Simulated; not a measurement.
# Y6Pt4, PBE: a self-consistent calculation at fixed positions

Program: an electronic-structure code (development build), plane waves with its own PAW datasets. The cell is a known structure type with other elements put in, then strained and with its atoms displaced. It was generated, and needn't be a real material.

## Input

Lengths are in Å, energies in eV and positions fractional. Keys for the starting density, mixing and convergence are left out.

```yaml
crystal:
  lattice:
    - [8.329806, 0.072452, 0.034523]
    - [0.072452, 8.372486, -0.065206]
    - [0.017717, -0.033464, 4.388086]
  atoms:
    - { symbol: "Y", position: [0.191935, 0.682705, 0.493103] }
    - { symbol: "Y", position: [0.289259, 0.164692, 0.49265] }
    - { symbol: "Y", position: [0.840322, 0.318179, 0.487357] }
    - { symbol: "Y", position: [0.684402, 0.814388, 0.456978] }
    - { symbol: Pt, position: [0.382216, 0.89252, 0.979355] }
    - { symbol: Pt, position: [0.113412, 0.361658, 0.98396] }
    - { symbol: Pt, position: [0.615591, 0.105251, 0.985858] }
    - { symbol: Pt, position: [0.876378, 0.641525, 0.98933] }
    - { symbol: "Y", position: [0.973496, 0.996769, 0.007979] }
    - { symbol: "Y", position: [0.51658, 0.485718, 0.986999] }
kpoints:
  mp_grid: { grid: [2, 2, 4], shift: [0.5, 0.0, 0.5] }
magnetization:
  spin_polarized: false
scf:
  occupations: { method: fermi_dirac }
  lower_state_search: "off"
hamiltonian:
  pseudopotentials: { kind: paw }
  xc: pbe
basis:
  ecutwfc: 420
```

## Result

- Free energy: -73190.8379 eV per cell, -7319.0838 eV per atom (its zero depends on the PAW datasets)
- Energy extrapolated to zero smearing: -73190.6803 eV per cell
- Valence electrons: 138
- k-points at the start of the run: 8
- Spin: not polarised

Electrons near each atom are the smooth valence density's integral over a sphere (radii in Å: Y 1.40, Pt 1.40). The spheres may overlap, only waves up to 11 Å⁻¹ are summed, and the values aren't ionic charges.

| Atom | Electrons |
|---|---|
| Y 1 | 8.61 |
| Y 2 | 8.65 |
| Y 3 | 8.65 |
| Y 4 | 8.68 |
| Pt 5 | 16.81 |
| Pt 6 | 16.78 |
| Pt 7 | 16.80 |
| Pt 8 | 16.79 |
| Y 9 | 8.73 |
| Y 10 | 8.66 |

Long-wave Fourier components of the smooth valence density, as its integral over the cell times exp(-iG·r), in electrons:

| h k l | d, Å | Re | Im |
|---|---|---|---|
| 0 1 0 | 8.371 | 5.79 | 0.33 |
| 1 0 0 | 8.329 | 2.11 | 1.86 |
| 1 1 0 | 5.956 | -25.5 | -2.99 |
| 1 -1 0 | 5.853 | -17.7 | 1.61 |
| 0 0 1 | 4.388 | 42.0 | 2.50 |
| 0 2 0 | 4.185 | -2.48 | 0.67 |
| 2 0 0 | 4.164 | -0.72 | 0.87 |
| 0 1 -1 | 3.911 | 2.27 | 0.19 |
| 1 0 1 | 3.895 | 0.28 | 2.56 |
| 1 0 -1 | 3.869 | -4.02 | 4.47 |
| 0 1 1 | 3.861 | 4.64 | -0.89 |
| 1 2 0 | 3.766 | 6.34 | 1.04 |
| 2 1 0 | 3.755 | -20.8 | -0.50 |
| 1 -2 0 | 3.714 | -24.8 | 0.56 |

This state isn't known to be the ground state.
